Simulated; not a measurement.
# Cu5F, r2SCAN: a self-consistent calculation at fixed positions

Program: an electronic-structure code (development build), plane waves with its own PAW datasets. The cell is a known structure type with other elements put in, at an estimated volume. It was generated, and needn't be a real material.

## Input

Lengths are in Å, energies in eV and positions fractional. Keys for the starting density, mixing and convergence are left out.

```yaml
crystal:
  lattice:
    - [2.334772, 4.04394, 0.0]
    - [-2.334772, 4.04394, 0.0]
    - [0.0, 0.0, 3.803508]
  atoms:
    - { symbol: Cu, position: [0.3333, 0.3334, 0.0] }
    - { symbol: Cu, position: [0.6666, 0.6667, 0.0] }
    - { symbol: Cu, position: [0.5, 0.5, 0.5] }
    - { symbol: Cu, position: [0.5, 0.0, 0.5] }
    - { symbol: Cu, position: [0.0, 0.5, 0.5] }
    - { symbol: F, position: [0.0, 0.0, 0.0] }
kpoints:
  mp_grid: { grid: [5, 5, 5], shift: [0.0, 0.0, 0.0] }
magnetization:
  spin_polarized: false
scf:
  occupations: { method: fermi_dirac }
  lower_state_search: "off"
hamiltonian:
  pseudopotentials: { kind: paw }
  xc: r2scan
basis:
  ecutwfc: 500
```

## Result

- Free energy: -33962.4630 eV per cell, -5660.4105 eV per atom (its zero depends on the PAW datasets)
- Energy extrapolated to zero smearing: -33962.4397 eV per cell
- Valence electrons: 102
- k-points at the start of the run: 27
- Spin: not polarised

Electrons near each atom are the smooth valence density's integral over a sphere (radii in Å: Cu 1.40, F 0.96). The spheres may overlap, only waves up to 11 Å⁻¹ are summed, and the values aren't ionic charges.

| Atom | Electrons |
|---|---|
| Cu 1 | 18.86 |
| Cu 2 | 18.86 |
| Cu 3 | 18.97 |
| Cu 4 | 18.97 |
| Cu 5 | 18.97 |
| F 6 | 6.60 |

Long-wave Fourier components of the smooth valence density, as its integral over the cell times exp(-iG·r), in electrons:

| h k l | d, Å | Re | Im |
|---|---|---|---|
| 0 1 0 | 4.044 | -26.3 | 0.01 |
| 1 0 0 | 4.044 | -26.3 | -0.01 |
| 1 1 0 | 4.044 | -26.2 | 0.00 |
| 0 0 1 | 3.804 | -9.91 | 0.00 |
| 0 1 1 | 2.771 | 5.31 | 0.00 |
| 0 1 -1 | 2.771 | 5.31 | 0.00 |
| 1 0 1 | 2.771 | 5.31 | 0.00 |
| 1 0 -1 | 2.771 | 5.31 | 0.00 |
| 1 1 1 | 2.771 | 5.31 | 0.00 |
| 1 1 -1 | 2.771 | 5.31 | 0.00 |
| 1 -1 0 | 2.335 | 17.6 | 0.02 |
| 1 2 0 | 2.335 | 17.6 | -0.01 |
| 2 1 0 | 2.335 | 17.6 | 0.01 |
| 0 2 0 | 2.022 | 27.0 | 0.01 |

This state isn't known to be the ground state.
